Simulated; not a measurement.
# Rh2O2F2, PBE with spin-orbit coupling: a self-consistent calculation at fixed positions

Program: an electronic-structure code (development build), plane waves with its own PAW datasets. The cell is a known structure type with other elements put in, at an estimated volume. It was generated, and needn't be a real material.

## Input

Lengths are in Å, energies in eV and positions fractional. Keys for the starting density, mixing and convergence are left out.

```yaml
crystal:
  lattice:
    - [3.50699832, 0.0, 0.0]
    - [0.0, 3.50699832, 0.0]
    - [0.0, 0.0, 5.01661101]
  atoms:
    - { symbol: Rh, position: [0.0, 0.5, 0.778], spin: 1, spin_axis: [0.0, 0.0, 1.0] }
    - { symbol: Rh, position: [0.5, 0.0, 0.222], spin: 1, spin_axis: [0.0, 0.0, 1.0] }
    - { symbol: O, position: [0.0, 0.0, 0.5] }
    - { symbol: O, position: [0.5, 0.5, 0.5] }
    - { symbol: F, position: [0.0, 0.0, 0.0] }
    - { symbol: F, position: [0.5, 0.5, 0.0] }
kpoints:
  mp_grid: { grid: [5, 5, 4], shift: [0.0, 0.0, 0.0] }
magnetization:
  noncollinear: true
  spin_orbit: true
scf:
  occupations: { method: gaussian, width: 0.283 }
hamiltonian:
  pseudopotentials: { kind: paw_fr }
  xc: pbe
basis:
  ecutwfc: 420
```

## Result

- Free energy: -15552.2737 eV per cell, -2592.0456 eV per atom (its zero depends on the PAW datasets)
- Energy extrapolated to zero smearing: -15552.2049 eV per cell
- Valence electrons: 60
- k-points at the start of the run: 18
- Spin: spinor wavefunctions, with every site's spin moment under 0.01 μB

Electrons near each atom are the smooth valence density's integral over a sphere (radii in Å: Rh 1.40, O 0.95, F 0.96). The spheres may overlap, only waves up to 11 Å⁻¹ are summed, and the values aren't ionic charges.

| Atom | Electrons |
|---|---|
| Rh 1 | 16.28 |
| Rh 2 | 16.28 |
| O 3 | 5.46 |
| O 4 | 5.46 |
| F 5 | 6.81 |
| F 6 | 6.81 |

Long-wave Fourier components of the smooth valence density, as its integral over the cell times exp(-iG·r), in electrons:

| h k l | d, Å | Re | Im |
|---|---|---|---|
| 0 0 1 | 5.017 | 6.74 | 0.00 |
| 0 1 1 | 2.874 | 0.00 | -20.2 |
| 0 1 -1 | 2.874 | 0.00 | 20.2 |
| 1 0 1 | 2.874 | 0.00 | 20.2 |
| 1 0 -1 | 2.874 | 0.00 | -20.2 |
| 0 0 2 | 2.508 | 0.33 | 0.00 |
| 1 1 0 | 2.480 | -0.66 | 0.00 |
| 1 -1 0 | 2.480 | -0.66 | 0.00 |
| 1 1 1 | 2.223 | -0.67 | 0.00 |
| 1 1 -1 | 2.223 | -0.67 | 0.00 |
| 1 -1 1 | 2.223 | -0.67 | 0.00 |
| 1 -1 -1 | 2.223 | -0.67 | 0.00 |
| 0 1 2 | 2.040 | 0.00 | -4.80 |
| 0 1 -2 | 2.040 | 0.00 | 4.80 |

This state isn't known to be the ground state.
